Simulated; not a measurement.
# Cl4Sc4, PBE: a self-consistent calculation at fixed positions

Program: an electronic-structure code (development build), plane waves with its own PAW datasets. The cell is strained, with displaced atoms. It was generated, and needn't be a real material.

## Input

Lengths are in Å, energies in eV and positions fractional. Keys for the starting density, mixing and convergence are left out.

```yaml
crystal:
  lattice:
    - [5.329469, 3.073144, 0.031819]
    - [-1.768315, 3.058985, -0.008667]
    - [-1.720508, 1.021608, 9.043457]
  atoms:
    - { symbol: Cl, position: [0.202229, 0.413962, 0.178245] }
    - { symbol: Cl, position: [0.681261, 0.95346, 0.151513] }
    - { symbol: Cl, position: [0.293331, 0.101356, 0.814208] }
    - { symbol: Cl, position: [0.80147, 0.575243, 0.795187] }
    - { symbol: Sc, position: [0.107927, 0.693024, 0.646169] }
    - { symbol: Sc, position: [0.601483, 0.163346, 0.661419] }
    - { symbol: Sc, position: [0.375383, 0.822345, 0.368021] }
    - { symbol: Sc, position: [0.922679, 0.35983, 0.362244] }
kpoints:
  mp_grid: { grid: [3, 5, 2], shift: [0.5, 0.0, 0.0] }
magnetization:
  spin_polarized: false
scf:
  occupations: { method: fermi_dirac }
  lower_state_search: "off"
hamiltonian:
  pseudopotentials: { kind: paw }
  xc: pbe
basis:
  ecutwfc: 420
```

## Result

- Free energy: -12871.8606 eV per cell, -1608.9826 eV per atom (its zero depends on the PAW datasets)
- Energy extrapolated to zero smearing: -12871.7072 eV per cell
- Valence electrons: 72
- k-points at the start of the run: 16
- Spin: not polarised

Electrons near each atom are the smooth valence density's integral over a sphere (radii in Å: Cl 1.28, Sc 1.40). The spheres may overlap, only waves up to 11 Å⁻¹ are summed, and the values aren't ionic charges.

| Atom | Electrons |
|---|---|
| Cl 1 | 6.26 |
| Cl 2 | 6.17 |
| Cl 3 | 6.31 |
| Cl 4 | 6.37 |
| Sc 5 | 9.59 |
| Sc 6 | 9.64 |
| Sc 7 | 9.40 |
| Sc 8 | 9.37 |

Long-wave Fourier components of the smooth valence density, as its integral over the cell times exp(-iG·r), in electrons:

| h k l | d, Å | Re | Im |
|---|---|---|---|
| 0 0 1 | 9.053 | -14.1 | 2.49 |
| 1 0 0 | 6.120 | 0.97 | -2.89 |
| 1 0 -1 | 5.329 | 0.22 | 3.39 |
| 1 0 1 | 4.845 | -4.17 | 1.01 |
| 0 0 2 | 4.526 | -20.1 | -1.72 |
| 1 0 -2 | 3.831 | -2.79 | -1.92 |
| 1 0 2 | 3.473 | 2.54 | 1.56 |
| 0 1 0 | 3.471 | -0.08 | 0.01 |
| 0 1 1 | 3.465 | 1.37 | -0.60 |
| 2 0 0 | 3.060 | -4.37 | -1.53 |
| 0 1 -1 | 3.056 | 1.22 | -3.59 |
| 1 1 0 | 3.043 | -6.98 | 0.55 |
| 1 -1 -1 | 3.043 | -5.47 | 0.69 |
| 0 1 2 | 3.043 | 1.15 | -0.41 |

This state isn't known to be the ground state.
